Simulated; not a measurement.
# Cl4Se4Hg6, PBE: a self-consistent calculation at fixed positions

Program: an electronic-structure code (development build), plane waves with its own PAW datasets. The cell is a known structure type with other elements put in, then strained and with its atoms displaced. It was generated, and needn't be a real material.

## Input

Lengths are in Å, energies in eV and positions fractional. Keys for the starting density, mixing and convergence are left out.

```yaml
crystal:
  lattice:
    - [-4.596526, 4.543298, 4.704909]
    - [4.601718, -4.565517, 4.73232]
    - [4.687632, 4.656624, -4.727128]
  atoms:
    - { symbol: Cl, position: [0.053278, 0.048633, 0.040858] }
    - { symbol: Cl, position: [0.493435, 0.998292, 0.447862] }
    - { symbol: Cl, position: [0.446771, 0.498526, 0.008248] }
    - { symbol: Cl, position: [0.996455, 0.443481, 0.494543] }
    - { symbol: Se, position: [0.549611, 0.56088, 0.561711] }
    - { symbol: Se, position: [0.502849, 0.002522, 0.934146] }
    - { symbol: Se, position: [0.922054, 0.48435, 0.990052] }
    - { symbol: Se, position: [0.98181, 0.912982, 0.477077] }
    - { symbol: Hg, position: [0.237997, 0.559097, 0.300323] }
    - { symbol: Hg, position: [0.742458, 0.935336, 0.173512] }
    - { symbol: Hg, position: [0.304384, 0.233825, 0.562025] }
    - { symbol: Hg, position: [0.186131, 0.740065, 0.942361] }
    - { symbol: Hg, position: [0.56332, 0.320827, 0.274781] }
    - { symbol: Hg, position: [0.947497, 0.195551, 0.768485] }
kpoints:
  mp_grid: { grid: [3, 3, 3], shift: [0.5, 0.5, 0.0] }
magnetization:
  spin_polarized: false
scf:
  occupations: { method: fermi_dirac }
  lower_state_search: "off"
hamiltonian:
  pseudopotentials: { kind: paw }
  xc: pbe
basis:
  ecutwfc: 420
```

## Result

- Free energy: -109080.3789 eV per cell, -7791.4556 eV per atom (its zero depends on the PAW datasets)
- Energy extrapolated to zero smearing: -109080.3788 eV per cell
- Valence electrons: 212
- k-points at the start of the run: 14
- Spin: not polarised

Electrons near each atom are the smooth valence density's integral over a sphere (radii in Å: Cl 1.28, Se 1.40, Hg 1.40). The spheres may overlap, only waves up to 11 Å⁻¹ are summed, and the values aren't ionic charges.

| Atom | Electrons |
|---|---|
| Cl 1 | 6.14 |
| Cl 2 | 6.14 |
| Cl 3 | 6.13 |
| Cl 4 | 6.14 |
| Se 5 | 14.87 |
| Se 6 | 14.81 |
| Se 7 | 14.90 |
| Se 8 | 14.80 |
| Hg 9 | 18.47 |
| Hg 10 | 18.50 |
| Hg 11 | 18.39 |
| Hg 12 | 18.38 |
| Hg 13 | 18.44 |
| Hg 14 | 18.45 |

Long-wave Fourier components of the smooth valence density, as its integral over the cell times exp(-iG·r), in electrons:

| h k l | d, Å | Re | Im |
|---|---|---|---|
| 0 1 0 | 6.624 | -2.11 | -12.0 |
| 1 0 -1 | 6.616 | 3.68 | -9.99 |
| 0 1 -1 | 6.603 | -1.84 | 10.8 |
| 0 0 1 | 6.601 | 2.25 | -13.5 |
| 1 0 0 | 6.571 | 0.82 | -11.5 |
| 1 -1 0 | 6.472 | -1.34 | 12.2 |
| 1 1 -1 | 4.719 | -52.1 | -0.14 |
| 1 -1 -1 | 4.644 | -50.5 | 9.16 |
| 1 -1 1 | 4.599 | -52.4 | 6.35 |
| 1 1 -2 | 3.843 | -14.5 | -29.7 |
| 1 1 0 | 3.834 | 12.6 | 25.8 |
| 1 0 -2 | 3.823 | -11.8 | -26.9 |
| 0 2 -1 | 3.821 | -15.5 | 26.3 |
| 0 1 1 | 3.820 | 18.7 | 25.4 |

This state isn't known to be the ground state.
